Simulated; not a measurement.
# Ni3O6Ag6, r2SCAN: a self-consistent calculation at fixed positions

Program: an electronic-structure code (development build), plane waves with its own PAW datasets. The cell is a slab in vacuum. It was generated, and needn't be a real material.

## Input

Lengths are in Å, energies in eV and positions fractional. Keys for the starting density, mixing and convergence are left out.

```yaml
crystal:
  lattice:
    - [8.442003, 0.0, 0.0]
    - [-1.030712, -5.135809, 0.0]
    - [0.0, 0.0, 17.428995]
  atoms:
    - { symbol: Ni, position: [0.98186, 0.748952, 0.047962] }
    - { symbol: Ni, position: [0.008281, 0.263116, 0.130877] }
    - { symbol: Ni, position: [0.98901, 0.821422, 0.210701] }
    - { symbol: O, position: [0.87194, 0.383579, 0.035797] }
    - { symbol: O, position: [0.86646, 0.882608, 0.12534] }
    - { symbol: O, position: [0.855262, 0.409553, 0.216113] }
    - { symbol: O, position: [0.126888, 0.123668, 0.0452] }
    - { symbol: O, position: [0.120648, 0.629227, 0.119868] }
    - { symbol: O, position: [0.116243, 0.095584, 0.206375] }
    - { symbol: Ag, position: [0.62865, 0.936043, 0.036966] }
    - { symbol: Ag, position: [0.636874, 0.48486, 0.134387] }
    - { symbol: Ag, position: [0.619365, 0.949037, 0.205968] }
    - { symbol: Ag, position: [0.363547, 0.54614, 0.043941] }
    - { symbol: Ag, position: [0.347981, 0.03253, 0.14166] }
    - { symbol: Ag, position: [0.367614, 0.559357, 0.207315] }
kpoints:
  mp_grid: { grid: [2, 4, 1], shift: [0.5, 0.0, 0.0] }
magnetization:
  spin_polarized: false
scf:
  occupations: { method: gaussian, width: 0.0511 }
  lower_state_search: "off"
hamiltonian:
  pseudopotentials: { kind: paw }
  xc: r2scan
basis:
  ecutwfc: 500
```

## Result

- Free energy: -66553.0254 eV per cell, -4436.8684 eV per atom (its zero depends on the PAW datasets)
- Energy extrapolated to zero smearing: -66553.0132 eV per cell
- Valence electrons: 204
- k-points at the start of the run: 4
- Spin: not polarised

Electrons near each atom are the smooth valence density's integral over a sphere (radii in Å: Ni 1.38, O 0.95, Ag 1.40). The spheres may overlap, only waves up to 11 Å⁻¹ are summed, and the values aren't ionic charges.

| Atom | Electrons |
|---|---|
| Ni 1 | 17.80 |
| Ni 2 | 17.76 |
| Ni 3 | 18.40 |
| O 4 | 5.44 |
| O 5 | 5.62 |
| O 6 | 5.42 |
| O 7 | 5.47 |
| O 8 | 5.56 |
| O 9 | 5.76 |
| Ag 10 | 17.86 |
| Ag 11 | 17.94 |
| Ag 12 | 17.95 |
| Ag 13 | 17.88 |
| Ag 14 | 17.96 |
| Ag 15 | 17.97 |

Long-wave Fourier components of the smooth valence density, as the integral over the cell of the density times exp(-iG·r), in electrons:

| h k l | d, Å | Re | Im |
|---|---|---|---|
| 0 0 1 | 17.429 | 127 | -132 |
| 0 0 2 | 8.714 | -7.23 | -129 |
| 1 0 0 | 8.277 | 4.45 | 0.73 |
| 1 0 1 | 7.477 | 2.71 | -1.90 |
| 1 0 -1 | 7.477 | 4.53 | 3.65 |
| 1 0 2 | 6.001 | 0.12 | -2.56 |
| 1 0 -2 | 6.001 | 3.79 | 6.58 |
| 0 0 3 | 5.810 | -49.7 | -36.2 |
| 0 1 0 | 5.136 | 4.82 | 25.4 |
| 0 1 1 | 4.926 | 13.9 | 9.33 |
| 0 1 -1 | 4.926 | -14.2 | 20.6 |
| 1 -1 0 | 4.808 | 11.0 | 14.3 |
| 1 0 3 | 4.755 | -1.11 | -2.08 |
| 1 0 -3 | 4.755 | 1.17 | 10.0 |

This state isn't known to be the ground state. Spin polarisation was switched off, and a magnetic state may lie much lower.
